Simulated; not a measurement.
# Zn2Bi4, r2SCAN with spin-orbit coupling: a self-consistent calculation at fixed positions

Program: an electronic-structure code (development build), plane waves with its own PAW datasets. The cell is a known structure type with other elements put in, then strained and with its atoms displaced. It was generated, and needn't be a real material.

## Input

Lengths are in Å, energies in eV and positions fractional. Keys for the starting density, mixing and convergence are left out.

```yaml
crystal:
  lattice:
    - [-3.210671, 3.151891, 2.70866]
    - [3.176996, -3.185178, 2.708207]
    - [3.170082, 3.144589, -2.747573]
  atoms:
    - { symbol: Zn, position: [0.125849, 0.143115, 0.921224] }
    - { symbol: Zn, position: [0.787185, 0.754541, 0.939538] }
    - { symbol: Bi, position: [0.649644, 0.183169, 0.811886] }
    - { symbol: Bi, position: [0.126927, 0.36471, 0.546067] }
    - { symbol: Bi, position: [0.402377, 0.874918, 0.227679] }
    - { symbol: Bi, position: [0.830289, 0.658065, 0.497291] }
kpoints:
  mp_grid: { grid: [5, 5, 4], shift: [0.5, 0.5, 0.5] }
magnetization:
  noncollinear: true
  spin_orbit: true
scf:
  occupations: { method: methfessel_paxton, width: 0.1075 }
hamiltonian:
  pseudopotentials: { kind: paw_fr }
  xc: r2scan
basis:
  ecutwfc: 500
```

## Result

- Free energy: -56145.6827 eV per cell, -9357.6138 eV per atom (its zero depends on the PAW datasets)
- Energy extrapolated to zero smearing: -56145.6828 eV per cell
- Valence electrons: 84
- k-points at the start of the run: 50
- Spin: spinor wavefunctions, with every site's spin moment under 0.01 μB

Electrons near each atom are the smooth valence density's integral over a sphere (radii in Å: Zn 1.40, Bi 1.40). The spheres may overlap, only waves up to 11 Å⁻¹ are summed, and the values aren't ionic charges.

| Atom | Electrons |
|---|---|
| Zn 1 | 12.29 |
| Zn 2 | 12.16 |
| Bi 3 | 13.33 |
| Bi 4 | 13.28 |
| Bi 5 | 13.23 |
| Bi 6 | 13.44 |

Long-wave Fourier components of the smooth valence density, as its integral over the cell times exp(-iG·r), in electrons:

| h k l | d, Å | Re | Im |
|---|---|---|---|
| 1 -1 0 | 4.499 | 4.30 | -0.12 |
| 0 0 1 | 4.441 | 2.44 | 10.7 |
| 1 0 -1 | 4.146 | 4.29 | -5.76 |
| 0 1 -1 | 4.131 | 2.06 | 0.76 |
| 0 1 0 | 4.095 | 5.40 | 0.88 |
| 1 0 0 | 4.081 | 6.77 | 6.59 |
| 1 -1 -1 | 3.173 | 5.92 | -9.90 |
| 1 -1 1 | 3.148 | 7.42 | 6.08 |
| 1 1 -1 | 2.708 | 16.4 | -2.06 |
| 2 -1 -1 | 2.527 | -5.51 | -6.91 |
| 1 0 -2 | 2.518 | 26.7 | 1.83 |
| 1 -2 1 | 2.517 | 24.4 | 2.66 |
| 1 -2 0 | 2.515 | -13.7 | -5.34 |
| 0 1 -2 | 2.508 | -12.7 | -3.46 |

This state isn't known to be the ground state.
